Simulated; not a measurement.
# VBa7F16, PBE +U: a self-consistent calculation at fixed positions

Program: an electronic-structure code (development build), plane waves with its own PAW datasets. The cell is a crystal's, with a point defect. It was generated, and needn't be a real material.

## Input

Lengths are in Å, energies in eV and positions fractional. Keys for the starting density, mixing and convergence are left out.

```yaml
crystal:
  lattice:
    - [0.0, 6.13845185, 6.13845185]
    - [6.13845185, 0.0, 6.13845185]
    - [6.13845185, 6.13845185, 0.0]
  atoms:
    - { symbol: V, position: [0.0, 0.0, 0.0], spin: 3.0 }
    - { symbol: Ba, position: [0.0, 0.0, 0.5] }
    - { symbol: Ba, position: [0.0, 0.5, 0.0] }
    - { symbol: Ba, position: [0.0, 0.5, 0.5] }
    - { symbol: Ba, position: [0.5, 0.0, 0.0] }
    - { symbol: Ba, position: [0.5, 0.0, 0.5] }
    - { symbol: Ba, position: [0.5, 0.5, 0.0] }
    - { symbol: Ba, position: [0.5, 0.5, 0.5] }
    - { symbol: F, position: [0.128944944, 0.128944944, 0.128944944] }
    - { symbol: F, position: [0.128944944, 0.128944944, 0.613165168] }
    - { symbol: F, position: [0.128944944, 0.613165168, 0.128944944] }
    - { symbol: F, position: [0.125, 0.625, 0.625] }
    - { symbol: F, position: [0.613165168, 0.128944944, 0.128944944] }
    - { symbol: F, position: [0.625, 0.125, 0.625] }
    - { symbol: F, position: [0.625, 0.625, 0.125] }
    - { symbol: F, position: [0.625, 0.625, 0.625] }
    - { symbol: F, position: [0.375, 0.375, 0.375] }
    - { symbol: F, position: [0.375, 0.375, 0.875] }
    - { symbol: F, position: [0.375, 0.875, 0.375] }
    - { symbol: F, position: [0.386834832, 0.871055056, 0.871055056] }
    - { symbol: F, position: [0.875, 0.375, 0.375] }
    - { symbol: F, position: [0.871055056, 0.386834832, 0.871055056] }
    - { symbol: F, position: [0.871055056, 0.871055056, 0.386834832] }
    - { symbol: F, position: [0.871055056, 0.871055056, 0.871055056] }
kpoints:
  mp_grid: { grid: [3, 3, 3], shift: [0.0, 0.0, 0.0] }
magnetization:
  spin_polarized: true
scf:
  occupations: { method: fermi_dirac }
hamiltonian:
  pseudopotentials: { kind: paw }
  xc: pbe
  hubbard:
    projectors: all-electron-ortho-atomic
    sites: [{ species: V, l: d, u_eff: 2.33 }]
basis:
  ecutwfc: 420
```

## Result

- Free energy: -57533.8559 eV per cell, -2397.2440 eV per atom (its zero depends on the PAW datasets)
- Energy extrapolated to zero smearing: -57533.8559 eV per cell
- Valence electrons: 195
- k-points at the start of the run: 14 (the crystal's symmetry wasn't imposed)
- Spin: collinear
- Total spin moment of the cell: about 3.0 μB

Electrons near each atom are the smooth valence density's integral over a sphere (radii in Å: V 1.40, Ba 1.40, F 0.96). The spheres may overlap, only waves up to 11 Å⁻¹ are summed, and the values aren't ionic charges. The spin moments are the program's own, from other spheres that don't overlap.

| Atom | Electrons | Spin moment, μB |
|---|---|---|
| V 1 | 11.14 | 2.72 |
| Ba 2 | 7.40 | 0.00 |
| Ba 3 | 7.40 | 0.00 |
| Ba 4 | 7.40 | 0.00 |
| Ba 5 | 7.40 | 0.00 |
| Ba 6 | 7.40 | 0.00 |
| Ba 7 | 7.40 | 0.00 |
| Ba 8 | 7.39 | 0.00 |
| F 9 | 6.69 | -0.01 |
| F 10 | 6.69 | -0.01 |
| F 11 | 6.69 | 0.01 |
| F 12 | 6.71 | 0.00 |
| F 13 | 6.69 | -0.01 |
| F 14 | 6.71 | 0.00 |
| F 15 | 6.71 | 0.00 |
| F 16 | 6.71 | 0.00 |
| F 17 | 6.71 | 0.00 |
| F 18 | 6.71 | 0.00 |
| F 19 | 6.71 | 0.00 |
| F 20 | 6.69 | -0.01 |
| F 21 | 6.71 | 0.00 |
| F 22 | 6.69 | 0.01 |
| F 23 | 6.69 | -0.01 |
| F 24 | 6.69 | -0.01 |

Eigenvalues of the Hubbard occupation matrices (spin up; spin down):

- V 1 3d: 0.05 0.05 1.00 1.00 1.00; 0.01 0.01 0.03 0.04 0.04

Long-wave Fourier components of the smooth valence density, as its integral over the cell times exp(-iG·r), in electrons:

| h k l | d, Å | Re | Im |
|---|---|---|---|
| 0 1 0 | 7.088 | 2.08 | 0.00 |
| 1 0 0 | 7.088 | 2.10 | 0.00 |
| 0 0 1 | 7.088 | 2.10 | 0.00 |
| 1 1 1 | 7.088 | 2.10 | 0.00 |
| 0 1 1 | 6.138 | 1.02 | 0.00 |
| 1 0 1 | 6.138 | 1.02 | 0.00 |
| 1 1 0 | 6.138 | 1.02 | 0.00 |
| 0 1 -1 | 4.340 | 4.27 | 0.00 |
| 1 0 -1 | 4.340 | 4.30 | 0.00 |
| 1 1 2 | 4.340 | 4.30 | 0.00 |
| 1 2 1 | 4.340 | 4.27 | 0.00 |
| 1 -1 0 | 4.340 | 4.27 | 0.00 |
| 2 1 1 | 4.340 | 4.30 | 0.00 |
| 0 2 1 | 3.702 | 4.15 | 0.00 |

This state isn't known to be the ground state.
